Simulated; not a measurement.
# Cu2Cr4S8, a composed functional: a self-consistent calculation at fixed positions

Program: an electronic-structure code (development build), plane waves with its own PAW datasets. The cell is a known structure type with other elements put in, then strained and with its atoms displaced. It was generated, and needn't be a real material.

## Input

Lengths are in Å, energies in eV and positions fractional. Keys for the starting density, mixing and convergence are left out.

```yaml
crystal:
  lattice:
    - [-0.02539, 4.894366, 4.891645]
    - [4.934296, -0.013513, 4.879769]
    - [4.941675, 4.889869, -0.020893]
  atoms:
    - { symbol: Cu, position: [0.116884, 0.115857, 0.126028] }
    - { symbol: Cu, position: [0.866853, 0.888595, 0.868597] }
    - { symbol: Cr, position: [0.494807, 0.493912, 0.509846] }
    - { symbol: Cr, position: [0.97646, 0.509216, 0.490975] }
    - { symbol: Cr, position: [0.503023, 0.510061, 0.993177] }
    - { symbol: Cr, position: [0.521077, 0.987423, 0.485288] }
    - { symbol: S, position: [0.244206, 0.259893, 0.257675] }
    - { symbol: S, position: [0.292144, 0.749649, 0.730842] }
    - { symbol: S, position: [0.269367, 0.253486, 0.703711] }
    - { symbol: S, position: [0.739021, 0.277873, 0.731659] }
    - { symbol: S, position: [0.721474, 0.258791, 0.246532] }
    - { symbol: S, position: [0.762095, 0.718124, 0.739846] }
    - { symbol: S, position: [0.231769, 0.72877, 0.25818] }
    - { symbol: S, position: [0.724313, 0.754319, 0.284482] }
kpoints:
  mp_grid: { grid: [3, 3, 3], shift: [0.5, 0.0, 0.0] }
magnetization:
  spin_polarized: false
scf:
  occupations: { method: fermi_dirac }
  lower_state_search: "off"
hamiltonian:
  pseudopotentials: { kind: paw }
  xc: { exchange: r2scan, correlation: pbe }
basis:
  ecutwfc: 500
```

## Result

- Free energy: -34043.3792 eV per cell, -2431.6699 eV per atom (its zero depends on the PAW datasets)
- Energy extrapolated to zero smearing: -34043.0945 eV per cell
- Valence electrons: 142
- k-points at the start of the run: 14
- Spin: not polarised

Electrons near each atom are the smooth valence density's integral over a sphere (radii in Å: Cu 1.40, Cr 1.40, S 1.32). The spheres may overlap, only waves up to 11 Å⁻¹ are summed, and the values aren't ionic charges.

| Atom | Electrons |
|---|---|
| Cu 1 | 18.75 |
| Cu 2 | 18.63 |
| Cr 3 | 13.48 |
| Cr 4 | 13.71 |
| Cr 5 | 13.51 |
| Cr 6 | 13.71 |
| S 7 | 5.43 |
| S 8 | 5.52 |
| S 9 | 5.45 |
| S 10 | 5.58 |
| S 11 | 5.53 |
| S 12 | 5.55 |
| S 13 | 5.51 |
| S 14 | 5.63 |

Long-wave Fourier components of the smooth valence density, as the integral over the cell of the density times exp(-iG·r), in electrons:

| h k l | d, Å | Re | Im |
|---|---|---|---|
| 1 0 0 | 5.691 | -2.54 | 4.52 |
| 0 0 1 | 5.684 | -4.51 | -0.30 |
| 0 1 0 | 5.673 | -1.04 | 1.52 |
| 1 1 1 | 5.652 | 5.47 | 0.60 |
| 0 1 1 | 4.951 | 1.70 | -2.92 |
| 1 0 1 | 4.899 | -0.70 | -3.78 |
| 1 1 0 | 4.896 | 2.16 | -0.84 |
| 1 0 -1 | 3.493 | 31.3 | 0.50 |
| 1 -1 0 | 3.489 | 31.2 | 1.55 |
| 1 1 2 | 3.476 | -30.9 | -6.62 |
| 1 2 1 | 3.470 | -30.9 | 2.04 |
| 0 1 -1 | 3.466 | 30.9 | 0.62 |
| 2 1 1 | 3.460 | -31.2 | 0.11 |
| 1 -1 -1 | 2.987 | 37.6 | -0.94 |

This state isn't known to be the ground state. Spin polarisation was switched off, and a magnetic state may lie much lower.
